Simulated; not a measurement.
# P, PBE: a self-consistent calculation at fixed positions

Program: an electronic-structure code (development build), plane waves with its own PAW datasets. The system is an isolated atom, molecule or cluster in a periodic box.

## Input

Lengths are in Å, energies in eV and positions fractional. Keys for the starting density, mixing and convergence are left out.

```yaml
crystal:
  lattice:
    - [5.921028, 0.0, 0.0]
    - [0.0, 6.911119, 0.0]
    - [0.0, 0.0, 7.780945]
  atoms:
    - { symbol: P, position: [0.127741, 0.591189, 0.121433] }
kpoints:
  mp_grid: { grid: [1, 1, 1], shift: [0.0, 0.0, 0.0] }
magnetization:
  spin_polarized: false
scf:
  occupations: { method: fermi_dirac }
  lower_state_search: "off"
hamiltonian:
  pseudopotentials: { kind: paw }
  xc: pbe
basis:
  ecutwfc: 420
```

## Result

- Free energy: -750.6657 eV per cell, -750.6657 eV per atom (its zero depends on the PAW datasets)
- Energy extrapolated to zero smearing: -750.4583 eV per cell
- Valence electrons: 5
- k-points at the start of the run: 1
- Spin: not polarised

Electrons near each atom are the smooth valence density's integral over a sphere (radii in Å: P 1.39). The spheres may overlap, only waves up to 11 Å⁻¹ are summed, and the values aren't ionic charges.

| Atom | Electrons |
|---|---|
| P 1 | 3.70 |

Long-wave Fourier components of the smooth valence density, as its integral over the cell times exp(-iG·r), in electrons:

| h k l | d, Å | Re | Im |
|---|---|---|---|
| 0 0 1 | 7.781 | 3.03 | -2.90 |
| 0 1 0 | 6.911 | -3.38 | 2.18 |
| 1 0 0 | 5.921 | 2.61 | -2.71 |
| 0 1 1 | 5.167 | -0.79 | 3.30 |
| 0 1 -1 | 5.167 | -3.33 | -0.64 |
| 1 0 1 | 4.712 | 0.02 | -3.18 |
| 1 0 -1 | 4.712 | 3.18 | -0.13 |
| 1 1 0 | 4.497 | -0.59 | 2.99 |
| 1 -1 0 | 4.497 | -2.97 | 0.69 |
| 1 1 1 | 3.893 | 1.39 | 2.18 |
| 1 1 -1 | 3.893 | -2.11 | 1.49 |
| 1 -1 1 | 3.893 | -1.41 | 2.16 |
| 1 -1 -1 | 3.893 | -2.22 | -1.31 |
| 0 0 2 | 3.890 | 0.11 | -2.53 |

This state isn't known to be the ground state.
